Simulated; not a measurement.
# ZrCo3B2, PBE: a self-consistent calculation at fixed positions

Program: an electronic-structure code (development build), plane waves with its own PAW datasets. The cell is strained, with displaced atoms. It was generated, and needn't be a real material.

## Input

Lengths are in Å, energies in eV and positions fractional. Keys for the starting density, mixing and convergence are left out.

```yaml
crystal:
  lattice:
    - [2.258194, 3.979671, -0.102467]
    - [-2.592776, 4.172841, -0.110092]
    - [0.004772, -0.076792, 2.856886]
  atoms:
    - { symbol: Zr, position: [0.981079, 0.973164, 0.00435] }
    - { symbol: Co, position: [0.458833, 0.525713, 0.505799] }
    - { symbol: Co, position: [0.449278, 0.05115, 0.581579] }
    - { symbol: Co, position: [0.029562, 0.484045, 0.581722] }
    - { symbol: B, position: [0.359132, 0.31585, 0.986364] }
    - { symbol: B, position: [0.670487, 0.659453, 0.057084] }
kpoints:
  mp_grid: { grid: [5, 4, 6], shift: [0.0, 0.0, 0.5] }
magnetization:
  spin_polarized: false
scf:
  occupations: { method: fermi_dirac }
  lower_state_search: "off"
hamiltonian:
  pseudopotentials: { kind: paw }
  xc: pbe
basis:
  ecutwfc: 420
```

## Result

- Free energy: -19873.6167 eV per cell, -3312.2695 eV per atom (its zero depends on the PAW datasets)
- Energy extrapolated to zero smearing: -19873.5485 eV per cell
- Valence electrons: 69
- k-points at the start of the run: 60
- Spin: not polarised

Electrons near each atom are the smooth valence density's integral over a sphere (radii in Å: Zr 1.40, Co 1.39, B 1.15). The spheres may overlap, only waves up to 11 Å⁻¹ are summed, and the values aren't ionic charges.

| Atom | Electrons |
|---|---|
| Zr 1 | 10.43 |
| Co 2 | 18.13 |
| Co 3 | 18.20 |
| Co 4 | 18.33 |
| B 5 | 4.45 |
| B 6 | 3.15 |

Long-wave Fourier components of the smooth valence density, as its integral over the cell times exp(-iG·r), in electrons:

| h k l | d, Å | Re | Im |
|---|---|---|---|
| 0 1 0 | 4.313 | -8.83 | -2.51 |
| 1 1 0 | 4.062 | -8.54 | 5.00 |
| 1 0 0 | 4.017 | -7.65 | -9.65 |
| 0 0 1 | 2.854 | -25.6 | 12.2 |
| 1 2 0 | 2.449 | -4.65 | 6.66 |
| 1 -1 0 | 2.420 | -3.19 | 0.41 |
| 0 1 -1 | 2.411 | 12.2 | 3.44 |
| 1 1 -1 | 2.395 | 12.4 | 9.92 |
| 1 0 -1 | 2.356 | 10.3 | 8.26 |
| 0 1 1 | 2.350 | 17.1 | 2.14 |
| 1 0 1 | 2.299 | 16.2 | 7.66 |
| 2 1 0 | 2.286 | -4.82 | 3.86 |
| 1 1 1 | 2.279 | 10.1 | -10.8 |
| 0 2 0 | 2.156 | 30.5 | -6.23 |

This state isn't known to be the ground state.
